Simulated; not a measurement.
# Nb2, PBE: a self-consistent calculation at fixed positions

Program: an electronic-structure code (development build), plane waves with its own PAW datasets. The cell is a known structure type with other elements put in, at an estimated volume. It was generated, and needn't be a real material.

## Input

Lengths are in Å, energies in eV and positions fractional. Keys for the starting density, mixing and convergence are left out.

```yaml
crystal:
  lattice:
    - [2.861422, 0.0, 0.0]
    - [-1.430711, 2.478065, 0.0]
    - [0.0, 0.0, 4.483294]
  atoms:
    - { symbol: Nb, position: [0.33333, 0.66667, 0.25] }
    - { symbol: Nb, position: [0.66666, 0.33333, 0.75] }
kpoints:
  mp_grid: { grid: [7, 7, 4], shift: [0.0, 0.0, 0.0] }
magnetization:
  spin_polarized: false
scf:
  occupations: { method: gaussian, width: 0.0386 }
  lower_state_search: "off"
hamiltonian:
  pseudopotentials: { kind: paw }
  xc: pbe
basis:
  ecutwfc: 420
```

## Result

- Free energy: -9103.2157 eV per cell, -4551.6079 eV per atom (its zero depends on the PAW datasets)
- Energy extrapolated to zero smearing: -9103.2141 eV per cell
- Valence electrons: 26
- k-points at the start of the run: 24
- Spin: not polarised

Electrons near each atom are the smooth valence density's integral over a sphere (radii in Å: Nb 1.40). The spheres may overlap, only waves up to 11 Å⁻¹ are summed, and the values aren't ionic charges.

| Atom | Electrons |
|---|---|
| Nb 1 | 11.83 |
| Nb 2 | 11.83 |

Long-wave Fourier components of the smooth valence density, as its integral over the cell times exp(-iG·r), in electrons:

| h k l | d, Å | Re | Im |
|---|---|---|---|
| 0 1 0 | 2.478 | -5.38 | 0.00 |
| 1 0 0 | 2.478 | -5.38 | 0.00 |
| 1 -1 0 | 2.478 | -5.38 | 0.00 |
| 0 0 2 | 2.242 | -9.07 | 0.00 |
| 0 1 1 | 2.169 | 7.42 | 0.00 |
| 0 1 -1 | 2.169 | -7.42 | 0.00 |
| 1 0 1 | 2.169 | -7.42 | 0.00 |
| 1 0 -1 | 2.169 | 7.42 | 0.00 |
| 1 -1 1 | 2.169 | 7.42 | 0.00 |
| 1 -1 -1 | 2.169 | -7.42 | 0.00 |
| 0 1 2 | 1.662 | 2.48 | 0.00 |
| 0 1 -2 | 1.662 | 2.48 | 0.00 |
| 1 0 2 | 1.662 | 2.48 | 0.00 |
| 1 0 -2 | 1.662 | 2.48 | 0.00 |

This state isn't known to be the ground state.
